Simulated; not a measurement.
# NiPt2, PBE: a self-consistent calculation at fixed positions

Program: an electronic-structure code (development build), plane waves with its own PAW datasets. The cell is disordered. It was generated, and needn't be a real material.

## Input

Lengths are in Å, energies in eV and positions fractional. Keys for the starting density, mixing and convergence are left out.

```yaml
crystal:
  lattice:
    - [2.671098, 0.358731, -0.024008]
    - [-0.786808, 4.006334, 0.18869]
    - [0.270144, -1.227975, 3.585472]
  atoms:
    - { symbol: Ni, position: [0.497005, 0.963125, 0.243506] }
    - { symbol: Pt, position: [0.996704, 0.116134, 0.783739] }
    - { symbol: Pt, position: [0.975074, 0.520443, 0.399988] }
kpoints:
  mp_grid: { grid: [7, 5, 5], shift: [0.5, 0.0, 0.0] }
magnetization:
  spin_polarized: false
scf:
  occupations: { method: fermi_dirac }
  lower_state_search: "off"
hamiltonian:
  pseudopotentials: { kind: paw }
  xc: pbe
basis:
  ecutwfc: 420
```

## Result

- Free energy: -30884.2010 eV per cell, -10294.7337 eV per atom (its zero depends on the PAW datasets)
- Energy extrapolated to zero smearing: -30884.1447 eV per cell
- Valence electrons: 54
- k-points at the start of the run: 88
- Spin: not polarised

Electrons near each atom are the smooth valence density's integral over a sphere (radii in Å: Ni 1.38, Pt 1.40). The spheres may overlap, only waves up to 11 Å⁻¹ are summed, and the values aren't ionic charges.

| Atom | Electrons |
|---|---|
| Ni 1 | 18.48 |
| Pt 2 | 17.56 |
| Pt 3 | 17.45 |

Long-wave Fourier components of the smooth valence density, as its integral over the cell times exp(-iG·r), in electrons:

| h k l | d, Å | Re | Im |
|---|---|---|---|
| 0 1 0 | 3.909 | 11.4 | -3.61 |
| 0 0 1 | 3.640 | -6.93 | -9.80 |
| 0 1 -1 | 3.152 | -0.02 | -3.93 |
| 1 0 0 | 2.690 | 6.34 | 1.47 |
| 0 1 1 | 2.349 | 16.9 | -2.61 |
| 1 -1 0 | 2.278 | -13.1 | 5.57 |
| 1 0 1 | 2.165 | -4.40 | 13.1 |
| 1 0 -1 | 2.162 | -5.00 | -14.8 |
| 1 1 0 | 2.159 | -12.5 | -7.62 |
| 1 -1 1 | 2.096 | 2.54 | 22.0 |
| 1 1 -1 | 1.999 | 4.39 | -19.4 |
| 0 2 -1 | 1.973 | -14.0 | 12.3 |
| 0 2 0 | 1.954 | 15.8 | -3.03 |
| 0 1 -2 | 1.867 | -16.1 | 5.69 |

This state isn't known to be the ground state.
